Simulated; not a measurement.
# NiMn, PBE: a self-consistent calculation at fixed positions

Program: an electronic-structure code (development build), plane waves with its own PAW datasets. The cell is a known structure type with other elements put in, at an estimated volume. It was generated, and needn't be a real material.

## Input

Lengths are in Å, energies in eV and positions fractional. Keys for the starting density, mixing and convergence are left out.

```yaml
crystal:
  lattice:
    - [2.84778632, 0.0, 0.0]
    - [0.0, 2.84778632, 0.0]
    - [0.0, 0.0, 2.84778632]
  atoms:
    - { symbol: Ni, position: [0.0, 0.0, 0.0], spin: 1.9, spin_axis: [0.11929, -0.60186, -0.78964] }
    - { symbol: Mn, position: [0.5, 0.5, 0.5], spin: 4.27, spin_axis: [-0.74581, -0.11852, -0.65553] }
kpoints:
  mp_grid: { grid: [6, 6, 6], shift: [0.0, 0.0, 0.0] }
magnetization:
  noncollinear: true
  spin_orbit: false
scf:
  occupations: { method: fermi_dirac, width: 0.0605 }
hamiltonian:
  pseudopotentials: { kind: paw }
  xc: pbe
basis:
  ecutwfc: 420
```

## Result

The moments were held by a constraint that the input above leaves out: spin_locking {"lock_directions": true}.

- Free energy: -9738.3631 eV per cell, -4869.1816 eV per atom (its zero depends on the PAW datasets)
- Energy extrapolated to zero smearing: -9738.3494 eV per cell
- Valence electrons: 33
- k-points at the start of the run: 20
- Spin: spinor wavefunctions
- Total spin moment of the cell: about (-2.5, -0.7, -2.6) μB

Electrons near each atom are the smooth valence density's integral over a sphere (radii in Å: Ni 1.38, Mn 1.40). The spheres may overlap, only waves up to 11 Å⁻¹ are summed, and the values aren't ionic charges. The spin moments are the program's own, under a smooth weight round each atom that overlaps its neighbours', so an atom can show some of a neighbour's spin and they needn't add up to the total.

| Atom | Electrons | Spin moment (x, y, z), μB |
|---|---|---|
| Ni 1 | 17.93 | -0.04, -0.31, -0.48 |
| Mn 2 | 14.73 | -2.35, -0.38, -2.07 |

Long-wave Fourier components of the smooth valence density, as its integral over the cell times exp(-iG·r), in electrons:

| h k l | d, Å | Re | Im |
|---|---|---|---|
| 0 0 1 | 2.848 | 3.22 | 0.00 |
| 0 1 0 | 2.848 | 3.22 | 0.00 |
| 1 0 0 | 2.848 | 3.22 | 0.00 |
| 0 1 1 | 2.014 | 18.0 | 0.00 |
| 0 1 -1 | 2.014 | 18.0 | 0.00 |
| 1 0 1 | 2.014 | 18.0 | 0.00 |
| 1 0 -1 | 2.014 | 18.0 | 0.00 |
| 1 1 0 | 2.014 | 18.0 | 0.00 |
| 1 -1 0 | 2.014 | 18.0 | 0.00 |
| 1 1 1 | 1.644 | 2.68 | 0.00 |
| 1 1 -1 | 1.644 | 2.68 | 0.00 |
| 1 -1 1 | 1.644 | 2.68 | 0.00 |
| 1 -1 -1 | 1.644 | 2.68 | 0.00 |
| 0 0 2 | 1.424 | 12.1 | 0.00 |
